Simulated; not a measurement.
# Ca7N2Cu3, PBE: a self-consistent calculation at fixed positions

Program: an electronic-structure code (development build), plane waves with its own PAW datasets. The cell is a known structure type with other elements put in, then strained and with its atoms displaced. It was generated, and needn't be a real material.

## Input

Lengths are in Å, energies in eV and positions fractional. Keys for the starting density, mixing and convergence are left out.

```yaml
crystal:
  lattice:
    - [4.636107, 0.003893, 0.006548]
    - [2.308216, -11.738877, 0.006543]
    - [-0.006522, 0.001288, -4.622523]
  atoms:
    - { symbol: Ca, position: [0.005169, 0.005089, 0.963313] }
    - { symbol: "N", position: [0.118107, 0.79731, 0.001599] }
    - { symbol: "N", position: [0.843748, 0.209067, 0.01273] }
    - { symbol: Ca, position: [0.445593, 0.198121, 0.018412] }
    - { symbol: Ca, position: [0.599573, 0.807473, 0.984873] }
    - { symbol: Ca, position: [0.154227, 0.616079, 0.015685] }
    - { symbol: Ca, position: [0.806764, 0.391098, 0.002751] }
    - { symbol: Cu, position: [0.311567, 0.409791, 0.509878] }
    - { symbol: Cu, position: [0.699704, 0.592515, 0.501579] }
    - { symbol: Cu, position: [0.45956, 0.006061, 0.523869] }
    - { symbol: Ca, position: [0.146915, 0.807508, 0.546835] }
    - { symbol: Ca, position: [0.852097, 0.215006, 0.500649] }
kpoints:
  mp_grid: { grid: [4, 2, 4], shift: [0.5, 0.0, 0.0] }
magnetization:
  spin_polarized: false
scf:
  occupations: { method: cold, width: 0.0752 }
  lower_state_search: "off"
hamiltonian:
  pseudopotentials: { kind: paw }
  xc: pbe
basis:
  ecutwfc: 420
```

## Result

- Free energy: -33363.0404 eV per cell, -2780.2534 eV per atom (its zero depends on the PAW datasets)
- Energy extrapolated to zero smearing: -33363.0403 eV per cell
- Valence electrons: 137
- k-points at the start of the run: 16
- Spin: not polarised

Electrons near each atom are the smooth valence density's integral over a sphere (radii in Å: Ca 1.40, N 1.02, Cu 1.40). The spheres may overlap, only waves up to 11 Å⁻¹ are summed, and the values aren't ionic charges.

| Atom | Electrons |
|---|---|
| Ca 1 | 8.59 |
| N 2 | 4.93 |
| N 3 | 5.03 |
| Ca 4 | 9.09 |
| Ca 5 | 8.66 |
| Ca 6 | 8.64 |
| Ca 7 | 8.64 |
| Cu 8 | 18.22 |
| Cu 9 | 18.21 |
| Cu 10 | 18.30 |
| Ca 11 | 8.77 |
| Ca 12 | 8.67 |

Long-wave Fourier components of the smooth valence density, as its integral over the cell times exp(-iG·r), in electrons:

| h k l | d, Å | Re | Im |
|---|---|---|---|
| 0 1 0 | 11.741 | -3.09 | -1.02 |
| 0 2 0 | 5.870 | 8.34 | 0.52 |
| 0 0 1 | 4.622 | -19.0 | 6.24 |
| 1 0 0 | 4.550 | -12.0 | -0.67 |
| 1 1 0 | 4.547 | -1.90 | -1.80 |
| 0 1 -1 | 4.302 | 13.4 | -3.56 |
| 0 1 1 | 4.300 | 8.07 | 5.19 |
| 1 -1 0 | 3.992 | -6.23 | -8.85 |
| 1 2 0 | 3.986 | 6.21 | -6.46 |
| 0 3 0 | 3.914 | 6.61 | 0.14 |
| 0 2 -1 | 3.633 | -23.4 | -3.06 |
| 0 2 1 | 3.631 | -29.8 | 3.42 |
| 1 -2 0 | 3.302 | -34.0 | -6.26 |
| 1 3 0 | 3.296 | -34.0 | -0.91 |

This state isn't known to be the ground state.
